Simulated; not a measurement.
# Ge12In2Mn, r2SCAN: a self-consistent calculation at fixed positions

Program: an electronic-structure code (development build), plane waves with its own PAW datasets. The cell is a known structure type with other elements put in, at an estimated volume. It was generated, and needn't be a real material.

## Input

Lengths are in Å, energies in eV and positions fractional. Keys for the starting density, mixing and convergence are left out.

```yaml
crystal:
  lattice:
    - [5.849752, 0.0, 0.0]
    - [2.893564, 5.567962, 0.0]
    - [0.145492, 3.048204, 9.569157]
  atoms:
    - { symbol: Ge, position: [0.958, 0.2364, 0.5706] }
    - { symbol: Ge, position: [0.042, 0.7636, 0.4294] }
    - { symbol: Ge, position: [0.975, 0.2397, 0.8626] }
    - { symbol: Ge, position: [0.025, 0.7603, 0.1374] }
    - { symbol: In, position: [0.23136, 0.99248, 0.76257] }
    - { symbol: In, position: [0.76864, 0.00752, 0.23743] }
    - { symbol: Ge, position: [0.519, 0.7717, 0.9325] }
    - { symbol: Ge, position: [0.481, 0.2283, 0.0675] }
    - { symbol: Mn, position: [0.5, 0.5, 0.5] }
    - { symbol: Ge, position: [0.4715, 0.7789, 0.631] }
    - { symbol: Ge, position: [0.5285, 0.2211, 0.369] }
    - { symbol: Ge, position: [0.05, 0.7649, 0.7903] }
    - { symbol: Ge, position: [0.95, 0.2351, 0.2097] }
    - { symbol: Ge, position: [0.4104, 0.232, 0.6904] }
    - { symbol: Ge, position: [0.5896, 0.768, 0.3096] }
kpoints:
  mp_grid: { grid: [4, 4, 2], shift: [0.5, 0.0, 0.5] }
magnetization:
  spin_polarized: false
scf:
  occupations: { method: fermi_dirac }
  lower_state_search: "off"
hamiltonian:
  pseudopotentials: { kind: paw }
  xc: r2scan
basis:
  ecutwfc: 500
```

## Result

- Free energy: -66726.2112 eV per cell, -4448.4141 eV per atom (its zero depends on the PAW datasets)
- Energy extrapolated to zero smearing: -66726.0494 eV per cell
- Valence electrons: 209
- k-points at the start of the run: 16
- Spin: not polarised

Electrons near each atom are the smooth valence density's integral over a sphere (radii in Å: Ge 1.40, In 1.40, Mn 1.40). The spheres may overlap, only waves up to 11 Å⁻¹ are summed, and the values aren't ionic charges.

| Atom | Electrons |
|---|---|
| Ge 1 | 13.10 |
| Ge 2 | 13.10 |
| Ge 3 | 13.08 |
| Ge 4 | 13.08 |
| In 5 | 13.60 |
| In 6 | 13.60 |
| Ge 7 | 13.08 |
| Ge 8 | 13.08 |
| Mn 9 | 14.86 |
| Ge 10 | 13.11 |
| Ge 11 | 13.11 |
| Ge 12 | 13.04 |
| Ge 13 | 13.04 |
| Ge 14 | 13.09 |
| Ge 15 | 13.09 |

Long-wave Fourier components of the smooth valence density, as its integral over the cell times exp(-iG·r), in electrons:

| h k l | d, Å | Re | Im |
|---|---|---|---|
| 0 0 1 | 9.569 | -16.2 | 0.00 |
| 0 1 1 | 5.384 | 13.1 | 0.00 |
| 0 1 0 | 5.305 | 24.2 | 0.00 |
| 1 0 0 | 5.145 | -8.69 | 0.00 |
| 1 1 0 | 5.100 | 18.4 | 0.00 |
| 1 1 1 | 4.834 | 21.4 | 0.00 |
| 1 0 -1 | 4.804 | -20.3 | 0.00 |
| 0 0 2 | 4.785 | -19.9 | 0.00 |
| 1 0 1 | 4.301 | 48.2 | 0.00 |
| 0 1 2 | 4.253 | -48.5 | 0.00 |
| 1 1 -1 | 4.227 | -47.4 | 0.00 |
| 0 1 -1 | 4.138 | 13.1 | 0.00 |
| 1 1 2 | 3.808 | 15.5 | 0.00 |
| 1 0 -2 | 3.760 | -14.6 | 0.00 |

This state isn't known to be the ground state.
